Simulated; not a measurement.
# Rh2Hf, HSE06: a self-consistent calculation at fixed positions

Program: an electronic-structure code (development build), plane waves with its own PAW datasets. The cell is a known structure type with other elements put in, then strained and with its atoms displaced. It was generated, and needn't be a real material.

## Input

Lengths are in Å, energies in eV and positions fractional. Keys for the starting density, mixing and convergence are left out.

```yaml
crystal:
  lattice:
    - [2.181211, 3.79849, 0.013029]
    - [-2.194746, 3.806304, 0.01598]
    - [-0.001896, 0.010759, 2.806415]
  atoms:
    - { symbol: Rh, position: [0.336256, 0.338747, 0.500265], spin: 1.0 }
    - { symbol: Rh, position: [0.622816, 0.69799, 0.516501], spin: 1.0 }
    - { symbol: Hf, position: [0.053774, 0.020925, 0.915919] }
kpoints:
  mp_grid: { grid: [3, 3, 4], shift: [0, 0, 0] }
magnetization:
  spin_polarized: true
scf:
  occupations: { method: fermi_dirac }
hamiltonian:
  pseudopotentials: { kind: paw }
  xc: hse06
basis:
  ecutwfc: 420
```

## Result

The hybrid ran on the mesh above. Its free energy and density were then corrected to a 5×5×6 mesh, by adding the change that a PBE run showed between the two meshes.

- Free energy: -28532.0192 eV per cell, -9510.6731 eV per atom (its zero depends on the PAW datasets)
- Valence electrons: 60
- k-points at the start of the run: 19
- Spin: collinear, with every site's spin moment under 0.01 μB

Electrons near each atom are the smooth valence density's integral over a sphere (radii in Å: Rh 1.40, Hf 1.40). The spheres may overlap, only waves up to 11 Å⁻¹ are summed, and the values aren't ionic charges.

| Atom | Electrons |
|---|---|
| Rh 1 | 16.65 |
| Rh 2 | 16.71 |
| Hf 3 | 24.29 |

Long-wave Fourier components of the smooth valence density, as its integral over the cell times exp(-iG·r), in electrons:

| h k l | d, Å | Re | Im |
|---|---|---|---|
| 1 1 0 | 3.802 | 6.47 | -9.16 |
| 0 1 0 | 3.799 | 8.91 | -1.35 |
| 1 0 0 | 3.787 | 3.07 | -8.65 |
| 0 0 1 | 2.806 | -5.78 | 9.46 |
| 1 1 1 | 2.266 | 21.5 | 0.54 |
| 0 1 1 | 2.263 | 18.6 | 4.33 |
| 1 0 1 | 2.258 | 22.7 | 3.33 |
| 1 0 -1 | 2.252 | 19.1 | -8.55 |
| 0 1 -1 | 2.252 | 18.3 | -8.90 |
| 1 1 -1 | 2.250 | 13.6 | -11.1 |
| 1 2 0 | 2.197 | 26.4 | -9.15 |
| 2 1 0 | 2.190 | 23.9 | -7.53 |
| 1 -1 0 | 2.188 | 27.4 | 0.87 |
| 2 2 0 | 1.901 | -0.73 | -9.46 |

This state isn't known to be the ground state.
